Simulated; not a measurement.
# N4, PBE: a self-consistent calculation at fixed positions

Program: an electronic-structure code (development build), plane waves with its own PAW datasets. The cell is a known structure type with other elements put in, then strained and with its atoms displaced. It was generated, and needn't be a real material.

## Input

Lengths are in Å, energies in eV and positions fractional. Keys for the starting density, mixing and convergence are left out.

```yaml
crystal:
  lattice:
    - [4.802491, -0.007425, 0.004865]
    - [2.411147, -6.351959, 0.002044]
    - [-0.011043, -0.000661, -10.826758]
  atoms:
    - { symbol: "N", position: [0.057046, 0.827609, 0.737579] }
    - { symbol: "N", position: [0.931267, 0.167573, 0.257352] }
    - { symbol: "N", position: [0.576068, 0.855772, 0.769657] }
    - { symbol: "N", position: [0.387017, 0.17155, 0.238377] }
kpoints:
  mp_grid: { grid: [4, 3, 2], shift: [0.5, 0.0, 0.5] }
magnetization:
  spin_polarized: false
scf:
  occupations: { method: fermi_dirac }
  lower_state_search: "off"
hamiltonian:
  pseudopotentials: { kind: paw }
  xc: pbe
basis:
  ecutwfc: 420
```

## Result

- Free energy: -1511.3290 eV per cell, -377.8323 eV per atom (its zero depends on the PAW datasets)
- Energy extrapolated to zero smearing: -1511.2434 eV per cell
- Valence electrons: 20
- k-points at the start of the run: 12
- Spin: not polarised

Electrons near each atom are the smooth valence density's integral over a sphere (radii in Å: N 1.02). The spheres may overlap, only waves up to 11 Å⁻¹ are summed, and the values aren't ionic charges.

| Atom | Electrons |
|---|---|
| N 1 | 3.96 |
| N 2 | 3.97 |
| N 3 | 3.96 |
| N 4 | 3.97 |

Long-wave Fourier components of the smooth valence density, as its integral over the cell times exp(-iG·r), in electrons:

| h k l | d, Å | Re | Im |
|---|---|---|---|
| 0 0 1 | 10.827 | 0.35 | -0.04 |
| 0 1 0 | 6.348 | 9.14 | -0.36 |
| 0 1 1 | 5.477 | -14.4 | 0.50 |
| 0 1 -1 | 5.476 | 14.8 | -0.46 |
| 0 0 2 | 5.413 | -16.8 | 0.15 |
| 1 1 0 | 4.497 | -1.19 | 0.09 |
| 1 0 0 | 4.487 | 0.86 | -0.49 |
| 1 1 -1 | 4.155 | 0.87 | -0.04 |
| 1 1 1 | 4.150 | -2.95 | -0.33 |
| 1 0 -1 | 4.148 | 0.36 | 0.45 |
| 1 0 1 | 4.143 | -2.46 | -0.32 |
| 0 1 2 | 4.119 | -8.14 | 0.60 |
| 0 1 -2 | 4.119 | -7.35 | 0.18 |
| 0 0 3 | 3.609 | -0.74 | 0.22 |

This state isn't known to be the ground state.
